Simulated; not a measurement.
# Ba2YO6Re, PBE: a self-consistent calculation at fixed positions

Program: an electronic-structure code (development build), plane waves with its own PAW datasets. The cell matches entry 1525765 of the Crystallography Open Database, at 0.978 times its volume per atom.

## Input

Lengths are in Å, energies in eV and positions fractional. Keys for the starting density, mixing and convergence are left out.

```yaml
crystal:
  lattice:
    - [0.0, 4.105951, 4.105951]
    - [4.105951, 0.0, 4.105951]
    - [4.105951, 4.105951, 0.0]
  atoms:
    - { symbol: Ba, position: [0.25, 0.25, 0.25] }
    - { symbol: Ba, position: [0.75, 0.75, 0.75] }
    - { symbol: "Y", position: [0.5, 0.5, 0.5] }
    - { symbol: O, position: [0.75, 0.25, 0.25] }
    - { symbol: O, position: [0.25, 0.75, 0.25] }
    - { symbol: O, position: [0.25, 0.75, 0.75] }
    - { symbol: O, position: [0.75, 0.25, 0.75] }
    - { symbol: O, position: [0.25, 0.25, 0.75] }
    - { symbol: O, position: [0.75, 0.75, 0.25] }
    - { symbol: Re, position: [0.0, 0.0, 0.0] }
kpoints:
  mp_grid: { grid: [4, 4, 4], shift: [0.0, 0.0, 0.0] }
magnetization:
  spin_polarized: false
scf:
  occupations: { method: fermi_dirac }
  lower_state_search: "off"
hamiltonian:
  pseudopotentials: { kind: paw }
  xc: pbe
basis:
  ecutwfc: 420
```

## Result

- Free energy: -30030.0714 eV per cell, -3003.0071 eV per atom (its zero depends on the PAW datasets)
- Energy extrapolated to zero smearing: -30029.9839 eV per cell
- Valence electrons: 82
- k-points at the start of the run: 8
- Spin: not polarised

Electrons near each atom are the smooth valence density's integral over a sphere (radii in Å: Ba 1.40, Y 1.40, O 0.95, Re 1.40). The spheres may overlap, only waves up to 11 Å⁻¹ are summed, and the values aren't ionic charges.

| Atom | Electrons |
|---|---|
| Ba 1 | 7.41 |
| Ba 2 | 7.41 |
| Y 3 | 9.97 |
| O 4 | 5.72 |
| O 5 | 5.72 |
| O 6 | 5.72 |
| O 7 | 5.72 |
| O 8 | 5.72 |
| O 9 | 5.72 |
| Re 10 | 13.83 |

Long-wave Fourier components of the smooth valence density, as its integral over the cell times exp(-iG·r), in electrons:

| h k l | d, Å | Re | Im |
|---|---|---|---|
| 0 0 1 | 4.741 | 3.41 | 0.00 |
| 0 1 0 | 4.741 | 3.41 | 0.00 |
| 1 0 0 | 4.741 | 3.41 | 0.00 |
| 1 1 1 | 4.741 | 3.41 | 0.00 |
| 0 1 1 | 4.106 | 17.2 | 0.00 |
| 1 0 1 | 4.106 | 17.2 | 0.00 |
| 1 1 0 | 4.106 | 17.2 | 0.00 |
| 1 2 1 | 2.903 | 10.5 | 0.00 |
| 2 1 1 | 2.903 | 10.5 | 0.00 |
| 0 1 -1 | 2.903 | 10.5 | 0.00 |
| 1 0 -1 | 2.903 | 10.5 | 0.00 |
| 1 1 2 | 2.903 | 10.5 | 0.00 |
| 1 -1 0 | 2.903 | 10.5 | 0.00 |
| 0 1 2 | 2.476 | 2.21 | 0.00 |

This state isn't known to be the ground state.
